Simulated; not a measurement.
# Ca2Ti2O6, PBE +U: a self-consistent calculation at fixed positions

Program: an electronic-structure code (development build), plane waves with its own PAW datasets. The cell matches entry 1567490 of the Crystallography Open Database, at 1.046 times its volume per atom.

## Input

Lengths are in Å, energies in eV and positions fractional. Keys for the starting density, mixing and convergence are left out.

```yaml
crystal:
  lattice:
    - [3.95574235, 0.0, 3.95574235]
    - [0.0, 3.95574235, 0.0]
    - [3.95574235, 0.0, -3.95574235]
  atoms:
    - { symbol: Ca, position: [0.0, 0.0, 0.0] }
    - { symbol: Ca, position: [0.5, 0.0, 0.5] }
    - { symbol: Ti, position: [0.0, 0.5, 0.5] }
    - { symbol: Ti, position: [0.5, 0.5, 0.0] }
    - { symbol: O, position: [0.25, 0.5, 0.75] }
    - { symbol: O, position: [0.75, 0.5, 0.25] }
    - { symbol: O, position: [0.0, 0.0, 0.5] }
    - { symbol: O, position: [0.5, 0.0, 0.0] }
    - { symbol: O, position: [0.25, 0.5, 0.25] }
    - { symbol: O, position: [0.75, 0.5, 0.75] }
kpoints:
  mp_grid: { grid: [3, 5, 3], shift: [0.0, 0.0, 0.0] }
magnetization:
  spin_polarized: true
scf:
  occupations: { method: fermi_dirac }
hamiltonian:
  pseudopotentials: { kind: paw }
  xc: pbe
  hubbard:
    projectors: all-electron-ortho-atomic
    sites: [{ species: Ti, l: d, u_eff: 6.0 }]
basis:
  ecutwfc: 420
```

## Result

- Free energy: -12043.2303 eV per cell, -1204.3230 eV per atom (its zero depends on the PAW datasets)
- Energy extrapolated to zero smearing: -12043.2303 eV per cell
- Valence electrons: 80
- k-points at the start of the run: 9
- Spin: collinear, with every site's spin moment under 0.01 μB

Electrons near each atom are the smooth valence density's integral over a sphere (radii in Å: Ca 1.40, Ti 1.40, O 0.95). The spheres may overlap, only waves up to 11 Å⁻¹ are summed, and the values aren't ionic charges.

| Atom | Electrons |
|---|---|
| Ca 1 | 8.30 |
| Ca 2 | 8.30 |
| Ti 3 | 11.69 |
| Ti 4 | 11.69 |
| O 5 | 5.73 |
| O 6 | 5.73 |
| O 7 | 5.73 |
| O 8 | 5.73 |
| O 9 | 5.73 |
| O 10 | 5.73 |

Long-wave Fourier components of the smooth valence density, as its integral over the cell times exp(-iG·r), in electrons:

| h k l | d, Å | Re | Im |
|---|---|---|---|
| 0 1 0 | 3.956 | -13.7 | 0.00 |
| 1 0 1 | 3.956 | -13.7 | 0.00 |
| 1 0 -1 | 3.956 | -13.7 | 0.00 |
| 0 0 2 | 2.797 | 15.1 | 0.00 |
| 1 1 1 | 2.797 | 15.1 | 0.00 |
| 1 1 -1 | 2.797 | 15.1 | 0.00 |
| 1 -1 1 | 2.797 | 15.1 | 0.00 |
| 1 -1 -1 | 2.797 | 15.1 | 0.00 |
| 2 0 0 | 2.797 | 15.1 | 0.00 |
| 0 1 2 | 2.284 | 19.1 | 0.00 |
| 0 1 -2 | 2.284 | 19.1 | 0.00 |
| 2 1 0 | 2.284 | 19.1 | 0.00 |
| 2 -1 0 | 2.284 | 19.1 | 0.00 |
| 0 2 0 | 1.978 | 34.3 | 0.00 |

This state isn't known to be the ground state.
